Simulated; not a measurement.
# Ir3Ru3Ge3, r2SCAN: a self-consistent calculation at fixed positions

Program: an electronic-structure code (development build), plane waves with its own PAW datasets. The cell is a known structure type with other elements put in, at an estimated volume. It was generated, and needn't be a real material.

## Input

Lengths are in Å, energies in eV and positions fractional. Keys for the starting density, mixing and convergence are left out.

```yaml
crystal:
  lattice:
    - [6.430492, 0.0, 0.0]
    - [-3.215246, 5.568971, 0.0]
    - [0.0, 0.0, 3.566848]
  atoms:
    - { symbol: Ir, position: [0.594, 0.0, 0.5] }
    - { symbol: Ir, position: [0.406, 0.406, 0.5] }
    - { symbol: Ir, position: [0.0, 0.594, 0.5] }
    - { symbol: Ru, position: [0.257, 0.0, 0.0] }
    - { symbol: Ru, position: [0.743, 0.743, 0.0] }
    - { symbol: Ru, position: [0.0, 0.257, 0.0] }
    - { symbol: Ge, position: [0.0, 0.0, 0.5] }
    - { symbol: Ge, position: [0.3333, 0.6667, 0.0] }
    - { symbol: Ge, position: [0.6667, 0.3333, 0.0] }
kpoints:
  mp_grid: { grid: [3, 3, 5], shift: [0.0, 0.0, 0.0] }
magnetization:
  spin_polarized: false
scf:
  occupations: { method: fermi_dirac, width: 0.1148 }
  lower_state_search: "off"
hamiltonian:
  pseudopotentials: { kind: paw }
  xc: r2scan
basis:
  ecutwfc: 500
```

## Result

- Free energy: -66426.1554 eV per cell, -7380.6839 eV per atom (its zero depends on the PAW datasets)
- Energy extrapolated to zero smearing: -66426.0087 eV per cell
- Valence electrons: 141
- k-points at the start of the run: 12
- Spin: not polarised

Electrons near each atom are the smooth valence density's integral over a sphere (radii in Å: Ir 1.40, Ru 1.40, Ge 1.40). The spheres may overlap, only waves up to 11 Å⁻¹ are summed, and the values aren't ionic charges.

| Atom | Electrons |
|---|---|
| Ir 1 | 16.04 |
| Ir 2 | 16.04 |
| Ir 3 | 16.04 |
| Ru 4 | 15.47 |
| Ru 5 | 15.47 |
| Ru 6 | 15.47 |
| Ge 7 | 13.96 |
| Ge 8 | 13.61 |
| Ge 9 | 13.61 |

Long-wave Fourier components of the smooth valence density, as its integral over the cell times exp(-iG·r), in electrons:

| h k l | d, Å | Re | Im |
|---|---|---|---|
| 0 1 0 | 5.569 | 2.95 | 0.00 |
| 1 0 0 | 5.569 | 2.95 | 0.00 |
| 1 -1 0 | 5.569 | 2.94 | 0.00 |
| 0 0 1 | 3.567 | 9.19 | 0.00 |
| 1 1 0 | 3.215 | 5.28 | 0.27 |
| 1 -2 0 | 3.215 | 5.28 | 0.27 |
| 2 -1 0 | 3.215 | 5.28 | -0.27 |
| 0 1 1 | 3.004 | -3.96 | 0.00 |
| 0 1 -1 | 3.004 | -3.96 | 0.00 |
| 1 0 1 | 3.004 | -3.96 | 0.00 |
| 1 0 -1 | 3.004 | -3.96 | 0.00 |
| 1 -1 1 | 3.004 | -3.97 | 0.00 |
| 1 -1 -1 | 3.004 | -3.97 | 0.00 |
| 0 2 0 | 2.784 | 7.27 | 0.00 |

This state isn't known to be the ground state.
